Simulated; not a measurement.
# Ni2B2Hf2Li2F6, PBEsol: a self-consistent calculation at fixed positions

Program: an electronic-structure code (development build), plane waves with its own PAW datasets. The cell is a stack of two films. It was generated, and needn't be a real material.

## Input

Lengths are in Å, energies in eV and positions fractional. Keys for the starting density, mixing and convergence are left out.

```yaml
crystal:
  lattice:
    - [4.784377, -0.000527, 0.089378]
    - [2.392656, -4.452067, 0.07158]
    - [0.145759, -0.049345, 8.209605]
  atoms:
    - { symbol: Ni, position: [0.889887, 0.183712, 0.089913] }
    - { symbol: Ni, position: [0.371124, 0.185479, 0.068438] }
    - { symbol: B, position: [0.763172, 0.928095, 0.211579] }
    - { symbol: B, position: [0.017498, 0.422501, 0.228334] }
    - { symbol: Hf, position: [0.418356, 0.653984, 0.237106] }
    - { symbol: Hf, position: [0.490338, 0.840016, 0.588791] }
    - { symbol: Li, position: [0.811994, 0.202937, 0.863177] }
    - { symbol: Li, position: [0.155458, 0.513526, 0.860982] }
    - { symbol: F, position: [0.811167, 0.849375, 0.692514] }
    - { symbol: F, position: [0.481698, 0.535902, 0.70063] }
    - { symbol: F, position: [0.139392, 0.179171, 0.725233] }
    - { symbol: F, position: [0.845655, 0.515364, 0.421297] }
    - { symbol: F, position: [0.478621, 0.184028, 0.441855] }
    - { symbol: F, position: [0.147988, 0.856724, 0.42271] }
kpoints:
  mp_grid: { grid: [4, 4, 3], shift: [0.0, 0.5, 0.0] }
magnetization:
  spin_polarized: false
scf:
  occupations: { method: fermi_dirac, width: 0.1495 }
  lower_state_search: "off"
hamiltonian:
  pseudopotentials: { kind: paw }
  xc: pbesol
basis:
  ecutwfc: 420
```

## Result

- Free energy: -48324.3467 eV per cell, -3451.7390 eV per atom (its zero depends on the PAW datasets)
- Energy extrapolated to zero smearing: -48324.1625 eV per cell
- Valence electrons: 142
- k-points at the start of the run: 24
- Spin: not polarised

Electrons near each atom are the smooth valence density's integral over a sphere (radii in Å: Ni 1.38, B 1.15, Hf 1.40, Li 1.40, F 0.96). The spheres may overlap, only waves up to 11 Å⁻¹ are summed, and the values aren't ionic charges.

| Atom | Electrons |
|---|---|
| Ni 1 | 18.23 |
| Ni 2 | 17.93 |
| B 3 | 2.62 |
| B 4 | 2.77 |
| Hf 5 | 24.09 |
| Hf 6 | 25.06 |
| Li 7 | 3.80 |
| Li 8 | 2.93 |
| F 9 | 6.84 |
| F 10 | 6.86 |
| F 11 | 6.73 |
| F 12 | 6.72 |
| F 13 | 6.69 |
| F 14 | 6.79 |

Long-wave Fourier components of the smooth valence density, as its integral over the cell times exp(-iG·r), in electrons:

| h k l | d, Å | Re | Im |
|---|---|---|---|
| 0 0 1 | 8.205 | -7.35 | -18.4 |
| 0 1 0 | 4.452 | 10.8 | 4.67 |
| 1 0 0 | 4.213 | -31.9 | -11.2 |
| 1 1 0 | 4.213 | 5.75 | -26.4 |
| 0 0 2 | 4.103 | -2.72 | -39.8 |
| 0 1 1 | 3.933 | -4.69 | -28.6 |
| 0 1 -1 | 3.893 | 3.85 | -49.6 |
| 1 1 1 | 3.806 | 8.87 | -7.70 |
| 1 0 1 | 3.789 | 9.79 | 2.21 |
| 1 0 -1 | 3.708 | 23.9 | -4.91 |
| 1 1 -1 | 3.691 | 9.33 | 33.1 |
| 0 1 2 | 3.035 | 18.2 | -38.9 |
| 0 1 -2 | 2.999 | 22.3 | -4.39 |
| 1 1 2 | 2.996 | -37.7 | 7.77 |

This state isn't known to be the ground state.
